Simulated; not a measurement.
# NiSi3C4, a composed functional: a self-consistent calculation at fixed positions

Program: an electronic-structure code (development build), plane waves with its own PAW datasets. The cell is a known structure type with other elements put in, at an estimated volume. It was generated, and needn't be a real material.

## Input

Lengths are in Å, energies in eV and positions fractional. Keys for the starting density, mixing and convergence are left out.

```yaml
crystal:
  lattice:
    - [0.0, 4.577586, 0.0]
    - [4.577586, 0.0, 0.0]
    - [2.288793, 2.288793, -4.591071]
  atoms:
    - { symbol: Ni, position: [0.0, 0.0, 0.0] }
    - { symbol: Si, position: [0.5, 0.5, 0.0] }
    - { symbol: C, position: [0.6386, 0.1242, 0.2372] }
    - { symbol: C, position: [0.8758, 0.8758, 0.7628] }
    - { symbol: C, position: [0.1242, 0.6386, 0.2372] }
    - { symbol: C, position: [0.3614, 0.3614, 0.7628] }
    - { symbol: Si, position: [0.25, 0.75, 0.5] }
    - { symbol: Si, position: [0.75, 0.25, 0.5] }
kpoints:
  mp_grid: { grid: [5, 5, 4], shift: [0.0, 0.0, 0.5] }
magnetization:
  spin_polarized: false
scf:
  occupations: { method: fermi_dirac }
  lower_state_search: "off"
hamiltonian:
  pseudopotentials: { kind: paw }
  xc: { exchange: b88, correlation: lyp }
basis:
  ecutwfc: 420
```

## Result

- Free energy: -8770.4302 eV per cell, -1096.3038 eV per atom (its zero depends on the PAW datasets)
- Energy extrapolated to zero smearing: -8770.3689 eV per cell
- Valence electrons: 46
- k-points at the start of the run: 30
- Spin: not polarised

Electrons near each atom are the smooth valence density's integral over a sphere (radii in Å: Ni 1.38, Si 1.40, C 1.06). The spheres may overlap, only waves up to 11 Å⁻¹ are summed, and the values aren't ionic charges.

| Atom | Electrons |
|---|---|
| Ni 1 | 18.33 |
| Si 2 | 3.92 |
| C 3 | 3.89 |
| C 4 | 3.89 |
| C 5 | 3.89 |
| C 6 | 3.89 |
| Si 7 | 3.81 |
| Si 8 | 3.81 |

Long-wave Fourier components of the smooth valence density, as its integral over the cell times exp(-iG·r), in electrons:

| h k l | d, Å | Re | Im |
|---|---|---|---|
| 0 0 1 | 4.591 | 14.5 | 0.00 |
| 0 1 0 | 4.097 | 13.7 | 0.00 |
| 0 1 1 | 4.097 | 13.7 | 0.00 |
| 1 0 0 | 4.097 | 13.7 | 0.00 |
| 1 0 1 | 4.097 | 13.7 | 0.00 |
| 1 1 1 | 3.237 | 12.7 | 0.00 |
| 1 -1 0 | 3.237 | 12.7 | 0.00 |
| 1 1 0 | 2.646 | 14.7 | 8.46 |
| 1 1 2 | 2.646 | 14.7 | -8.46 |
| 1 -1 1 | 2.646 | 14.7 | 8.46 |
| 1 -1 -1 | 2.646 | 14.7 | -8.46 |
| 0 1 2 | 2.544 | 11.6 | 0.00 |
| 0 1 -1 | 2.544 | 11.6 | 0.00 |
| 1 0 2 | 2.544 | 11.6 | 0.00 |

This state isn't known to be the ground state.
